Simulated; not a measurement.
# Y2Ge2Ti2, a composed functional: a self-consistent calculation at fixed positions

Program: an electronic-structure code (development build), plane waves with its own PAW datasets. The cell is strained, with displaced atoms. It was generated, and needn't be a real material.

## Input

Lengths are in Å, energies in eV and positions fractional. Keys for the starting density, mixing and convergence are left out.

```yaml
crystal:
  lattice:
    - [3.917346, 0.048225, -0.070489]
    - [0.048225, 4.097186, 0.168032]
    - [-0.13283, 0.316641, 7.361617]
  atoms:
    - { symbol: "Y", position: [0.211459, 0.258908, 0.703108] }
    - { symbol: "Y", position: [0.737664, 0.723334, 0.384384] }
    - { symbol: Ge, position: [0.196826, 0.335647, 0.275353] }
    - { symbol: Ge, position: [0.766015, 0.74832, 0.746862] }
    - { symbol: Ti, position: [0.679722, 0.306085, 0.992399], spin: 1.0 }
    - { symbol: Ti, position: [0.243329, 0.730018, 0.009092], spin: 1.0 }
kpoints:
  mp_grid: { grid: [5, 5, 3], shift: [0, 0, 0] }
magnetization:
  spin_polarized: true
scf:
  occupations: { method: fermi_dirac, width: 0.0371 }
hamiltonian:
  pseudopotentials: { kind: paw }
  xc: { preset: r2scan0, exx: 0.123 }
basis:
  ecutwfc: 500
```

## Result

- Free energy: -21333.2234 eV per cell, -3555.5372 eV per atom (its zero depends on the PAW datasets)
- Energy extrapolated to zero smearing: -21333.2224 eV per cell
- Valence electrons: 74
- k-points at the start of the run: 38
- Spin: collinear
- Total spin moment of the cell: about 1.3 μB

Electrons near each atom are the smooth valence density's integral over a sphere (radii in Å: Y 1.40, Ge 1.40, Ti 1.40). The spheres may overlap, only waves up to 11 Å⁻¹ are summed, and the values aren't ionic charges. The spin moments are the program's own, from other spheres that don't overlap.

| Atom | Electrons | Spin moment, μB |
|---|---|---|
| Y 1 | 9.12 | -0.02 |
| Y 2 | 9.00 | -0.06 |
| Ge 3 | 13.29 | -0.02 |
| Ge 4 | 13.48 | -0.01 |
| Ti 5 | 11.03 | 0.68 |
| Ti 6 | 11.06 | 0.47 |

Long-wave Fourier components of the smooth valence density, as its integral over the cell times exp(-iG·r), in electrons:

| h k l | d, Å | Re | Im |
|---|---|---|---|
| 0 0 1 | 7.339 | 9.61 | 2.84 |
| 0 1 0 | 4.085 | -11.8 | 1.99 |
| 1 0 0 | 3.914 | 2.54 | -0.16 |
| 0 1 1 | 3.705 | -11.0 | 4.49 |
| 0 0 2 | 3.669 | -9.06 | 5.66 |
| 1 0 -1 | 3.509 | 7.53 | -1.49 |
| 0 1 -1 | 3.448 | 6.60 | -6.61 |
| 1 0 1 | 3.401 | -15.1 | -2.99 |
| 1 1 0 | 2.864 | -14.7 | 2.48 |
| 0 1 2 | 2.852 | -1.52 | 0.90 |
| 1 -1 0 | 2.790 | 13.1 | 2.84 |
| 1 0 -2 | 2.729 | -2.12 | 3.05 |
| 1 1 1 | 2.697 | 20.4 | 0.73 |
| 1 -1 -1 | 2.684 | -23.4 | -9.95 |

This state isn't known to be the ground state.
